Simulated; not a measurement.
# LuAl8Fe4, a composed functional: a self-consistent calculation at fixed positions

Program: an electronic-structure code (development build), plane waves with its own PAW datasets. The cell matches entry 8104154 of the Crystallography Open Database, at 1.037 times its volume per atom.

## Input

Lengths are in Å, energies in eV and positions fractional. Keys for the starting density, mixing and convergence are left out.

```yaml
crystal:
  lattice:
    - [0.0, 0.0, 5.105698]
    - [4.416078, -4.416078, 2.552849]
    - [4.416078, 4.416078, -2.552849]
  atoms:
    - { symbol: Lu, position: [0.0, 0.0, 0.0] }
    - { symbol: Al, position: [0.5, 0.7807, 0.7807] }
    - { symbol: Al, position: [0.2807, 0.2193, 0.7807] }
    - { symbol: Al, position: [0.5, 0.2193, 0.2193] }
    - { symbol: Al, position: [0.7193, 0.7807, 0.2193] }
    - { symbol: Al, position: [0.0, 0.34049, 0.34049] }
    - { symbol: Al, position: [0.34049, 0.65951, 0.34049] }
    - { symbol: Al, position: [0.0, 0.65951, 0.65951] }
    - { symbol: Al, position: [0.65951, 0.34049, 0.65951] }
    - { symbol: Fe, position: [0.5, 0.0, 0.5] }
    - { symbol: Fe, position: [0.5, 0.5, 0.0] }
    - { symbol: Fe, position: [0.0, 0.0, 0.5] }
    - { symbol: Fe, position: [0.0, 0.5, 0.0] }
kpoints:
  mp_grid: { grid: [4, 3, 3], shift: [0.0, 0.5, 0.5] }
magnetization:
  spin_polarized: false
scf:
  occupations: { method: fermi_dirac, width: 0.0135 }
  lower_state_search: "off"
hamiltonian:
  pseudopotentials: { kind: paw }
  xc:
    exchange: { pbe: { weight: 1.0, kappa: 0.611, mu: 0.1201 } }
    correlation: pbesol
basis:
  ecutwfc: 420
```

## Result

- Free energy: -36581.7149 eV per cell, -2813.9781 eV per atom (its zero depends on the PAW datasets)
- Energy extrapolated to zero smearing: -36581.7060 eV per cell
- Valence electrons: 113
- k-points at the start of the run: 14
- Spin: not polarised

Electrons near each atom are the smooth valence density's integral over a sphere (radii in Å: Lu 1.40, Al 1.40, Fe 1.40). The spheres may overlap, only waves up to 11 Å⁻¹ are summed, and the values aren't ionic charges.

| Atom | Electrons |
|---|---|
| Lu 1 | 22.88 |
| Al 2 | 2.35 |
| Al 3 | 2.35 |
| Al 4 | 2.35 |
| Al 5 | 2.35 |
| Al 6 | 2.19 |
| Al 7 | 2.19 |
| Al 8 | 2.19 |
| Al 9 | 2.19 |
| Fe 10 | 15.88 |
| Fe 11 | 15.88 |
| Fe 12 | 15.88 |
| Fe 13 | 15.88 |

Long-wave Fourier components of the smooth valence density, as its integral over the cell times exp(-iG·r), in electrons:

| h k l | d, Å | Re | Im |
|---|---|---|---|
| 0 0 1 | 6.245 | 19.6 | 0.00 |
| 0 1 0 | 6.245 | 19.6 | 0.00 |
| 1 0 0 | 4.420 | 18.4 | 0.00 |
| 1 0 -1 | 4.420 | 18.4 | 0.00 |
| 1 1 0 | 4.420 | 18.4 | 0.00 |
| 1 1 -1 | 4.420 | 18.4 | 0.00 |
| 0 1 1 | 4.416 | -32.1 | 0.00 |
| 0 1 -1 | 4.416 | -32.1 | 0.00 |
| 1 0 1 | 3.124 | 17.3 | 0.00 |
| 1 0 -2 | 3.124 | 17.3 | 0.00 |
| 1 1 1 | 3.124 | 17.3 | 0.00 |
| 1 1 -2 | 3.124 | 17.3 | 0.00 |
| 1 2 0 | 3.124 | 17.3 | 0.00 |
| 1 2 -1 | 3.124 | 17.3 | 0.00 |

This state isn't known to be the ground state.
